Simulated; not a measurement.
# Si2Os2Nd, r2SCAN: a self-consistent calculation at fixed positions

Program: an electronic-structure code (development build), plane waves with its own PAW datasets. The cell matches entry 1538246 of the Crystallography Open Database, at 1.030 times its volume per atom.

## Input

Lengths are in Å, energies in eV and positions fractional. Keys for the starting density, mixing and convergence are left out.

```yaml
crystal:
  lattice:
    - [-2.10204486, 2.10204486, 4.98735198]
    - [2.10204486, -2.10204486, 4.98735198]
    - [2.10204486, 2.10204486, -4.98735198]
  atoms:
    - { symbol: Si, position: [0.375, 0.375, 0.0] }
    - { symbol: Si, position: [0.625, 0.625, 0.0] }
    - { symbol: Os, position: [0.75, 0.25, 0.5], spin: 2.0 }
    - { symbol: Os, position: [0.25, 0.75, 0.5], spin: 2.0 }
    - { symbol: Nd, position: [0.0, 0.0, 0.0], spin: 3.0 }
kpoints:
  mp_grid: { grid: [5, 5, 6], shift: [0.0, 0.0, 0.5] }
magnetization:
  spin_polarized: true
scf:
  occupations: { method: fermi_dirac }
hamiltonian:
  pseudopotentials: { kind: paw }
  xc: r2scan
basis:
  ecutwfc: 500
```

## Result

- Free energy: -31422.3400 eV per cell, -6284.4680 eV per atom (its zero depends on the PAW datasets)
- Energy extrapolated to zero smearing: -31422.2866 eV per cell
- Valence electrons: 54
- k-points at the start of the run: 75 (the crystal's symmetry wasn't imposed)
- Spin: collinear
- Total spin moment of the cell: about 3.2 μB

Electrons near each atom are the smooth valence density's integral over a sphere (radii in Å: Si 1.40, Os 1.40, Nd 1.40). The spheres may overlap, only waves up to 11 Å⁻¹ are summed, and the values aren't ionic charges. The spin moments are the program's own, from other spheres that don't overlap.

| Atom | Electrons | Spin moment, μB |
|---|---|---|
| Si 1 | 3.94 | 0.00 |
| Si 2 | 3.94 | 0.00 |
| Os 3 | 15.04 | -0.03 |
| Os 4 | 15.04 | -0.03 |
| Nd 5 | 11.50 | 3.13 |

Long-wave Fourier components of the smooth valence density, as its integral over the cell times exp(-iG·r), in electrons:

| h k l | d, Å | Re | Im |
|---|---|---|---|
| 1 1 -1 | 4.987 | -15.7 | 0.00 |
| 0 1 0 | 3.874 | 5.90 | 0.00 |
| 0 1 -1 | 3.874 | 5.90 | 0.00 |
| 1 0 0 | 3.874 | 5.90 | 0.00 |
| 1 0 -1 | 3.874 | 5.90 | 0.00 |
| 0 0 1 | 2.973 | -9.53 | 0.00 |
| 1 -1 0 | 2.973 | -9.54 | 0.00 |
| 1 2 -2 | 2.608 | 6.30 | 0.00 |
| 1 2 -1 | 2.608 | 6.29 | 0.00 |
| 2 1 -2 | 2.608 | 6.29 | 0.00 |
| 2 1 -1 | 2.608 | 6.29 | 0.00 |
| 0 2 -1 | 2.554 | 20.2 | 0.00 |
| 1 1 0 | 2.554 | 20.2 | 0.00 |
| 1 1 -2 | 2.554 | 20.2 | 0.00 |

This state isn't known to be the ground state. An open f shell has many self-consistent states, and a run often ends in a higher one.
